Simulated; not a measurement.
# K2As2Sn2, r2SCAN: a self-consistent calculation at fixed positions

Program: an electronic-structure code (development build), plane waves with its own PAW datasets. The cell matches entry 1540290 of the Crystallography Open Database, at 1.000 times its volume per atom.

## Input

Lengths are in Å, energies in eV and positions fractional. Keys for the starting density, mixing and convergence are left out.

```yaml
crystal:
  lattice:
    - [4.10257453, 0.0, 0.0]
    - [-2.05128727, 3.55293833, 0.0]
    - [0.0, 0.0, 12.84304199]
  atoms:
    - { symbol: K, position: [0.3333, 0.6667, 0.0] }
    - { symbol: K, position: [0.6666, 0.3333, 0.5] }
    - { symbol: As, position: [0.3333, 0.6667, 0.6709] }
    - { symbol: As, position: [0.6666, 0.3333, 0.1709] }
    - { symbol: Sn, position: [0.0, 0.0, 0.2742] }
    - { symbol: Sn, position: [0.0, 0.0, 0.7742] }
kpoints:
  mp_grid: { grid: [5, 5, 2], shift: [0.0, 0.0, 0.5] }
magnetization:
  spin_polarized: false
scf:
  occupations: { method: gaussian, width: 0.0331 }
  lower_state_search: "off"
hamiltonian:
  pseudopotentials: { kind: paw }
  xc: r2scan
basis:
  ecutwfc: 500
```

## Result

- Free energy: -24894.3224 eV per cell, -4149.0537 eV per atom (its zero depends on the PAW datasets)
- Energy extrapolated to zero smearing: -24894.3224 eV per cell
- Valence electrons: 76
- k-points at the start of the run: 15
- Spin: not polarised

Electrons near each atom are the smooth valence density's integral over a sphere (radii in Å: K 1.40, As 1.40, Sn 1.40). The spheres may overlap, only waves up to 11 Å⁻¹ are summed, and the values aren't ionic charges.

| Atom | Electrons |
|---|---|
| K 1 | 7.86 |
| K 2 | 7.86 |
| As 3 | 14.11 |
| As 4 | 14.11 |
| Sn 5 | 12.21 |
| Sn 6 | 12.21 |

Long-wave Fourier components of the smooth valence density, as its integral over the cell times exp(-iG·r), in electrons:

| h k l | d, Å | Re | Im |
|---|---|---|---|
| 0 0 2 | 6.421 | -22.8 | -15.6 |
| 0 1 0 | 3.553 | 1.71 | 0.00 |
| 1 0 0 | 3.553 | 1.70 | -0.01 |
| 1 -1 0 | 3.553 | 1.70 | -0.01 |
| 0 1 1 | 3.424 | -16.8 | 0.63 |
| 0 1 -1 | 3.424 | 16.8 | 0.63 |
| 1 0 1 | 3.424 | 16.8 | -0.63 |
| 1 0 -1 | 3.424 | -16.8 | -0.64 |
| 1 -1 1 | 3.424 | -16.8 | 0.63 |
| 1 -1 -1 | 3.424 | 16.8 | 0.64 |
| 0 0 4 | 3.211 | 15.9 | 9.23 |
| 0 1 2 | 3.109 | -15.6 | 13.9 |
| 0 1 -2 | 3.109 | -15.6 | -13.9 |
| 1 0 2 | 3.109 | -15.6 | 13.9 |

This state isn't known to be the ground state.
